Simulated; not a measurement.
# Lu2Ge2Al, PBE: a self-consistent calculation at fixed positions

Program: an electronic-structure code (development build), plane waves with its own PAW datasets. The cell is a known structure type with other elements put in, at an estimated volume. It was generated, and needn't be a real material.

## Input

Lengths are in Å, energies in eV and positions fractional. Keys for the starting density, mixing and convergence are left out.

```yaml
crystal:
  lattice:
    - [0.0, 0.0, 4.025771]
    - [4.234053, -2.848527, 2.012886]
    - [4.234053, 2.848527, -2.012886]
  atoms:
    - { symbol: Lu, position: [0.5, 0.71113, 0.71113] }
    - { symbol: Lu, position: [0.5, 0.28887, 0.28887] }
    - { symbol: Ge, position: [0.7893, 0.7107, 0.2893] }
    - { symbol: Ge, position: [0.2107, 0.2893, 0.7107] }
    - { symbol: Al, position: [0.0, 0.0, 0.0] }
kpoints:
  mp_grid: { grid: [6, 4, 4], shift: [0.0, 0.5, 0.5] }
magnetization:
  spin_polarized: false
scf:
  occupations: { method: fermi_dirac }
  lower_state_search: "off"
hamiltonian:
  pseudopotentials: { kind: paw }
  xc: pbe
basis:
  ecutwfc: 420
```

## Result

- Free energy: -38595.5414 eV per cell, -7719.1083 eV per atom (its zero depends on the PAW datasets)
- Energy extrapolated to zero smearing: -38595.5065 eV per cell
- Valence electrons: 81
- k-points at the start of the run: 32
- Spin: not polarised

Electrons near each atom are the smooth valence density's integral over a sphere (radii in Å: Lu 1.40, Ge 1.40, Al 1.40). The spheres may overlap, only waves up to 11 Å⁻¹ are summed, and the values aren't ionic charges.

| Atom | Electrons |
|---|---|
| Lu 1 | 22.91 |
| Lu 2 | 22.91 |
| Ge 3 | 13.26 |
| Ge 4 | 13.26 |
| Al 5 | 2.24 |

Long-wave Fourier components of the smooth valence density, as its integral over the cell times exp(-iG·r), in electrons:

| h k l | d, Å | Re | Im |
|---|---|---|---|
| 0 0 1 | 4.727 | -14.4 | 0.00 |
| 0 1 0 | 4.727 | -14.4 | 0.00 |
| 0 1 1 | 4.234 | -11.6 | 0.00 |
| 1 0 -1 | 3.636 | -11.3 | 0.00 |
| 1 1 0 | 3.636 | -11.3 | 0.00 |
| 1 0 0 | 3.288 | -30.4 | 0.00 |
| 1 1 -1 | 3.288 | -30.4 | 0.00 |
| 0 1 -1 | 2.849 | 17.0 | 0.00 |
| 1 0 -2 | 2.597 | 32.1 | 0.00 |
| 1 1 1 | 2.597 | 32.1 | 0.00 |
| 1 2 0 | 2.597 | 32.1 | 0.00 |
| 1 -1 -1 | 2.597 | 32.1 | 0.00 |
| 0 1 2 | 2.529 | 16.3 | 0.00 |
| 0 2 1 | 2.529 | 16.3 | 0.00 |

This state isn't known to be the ground state.
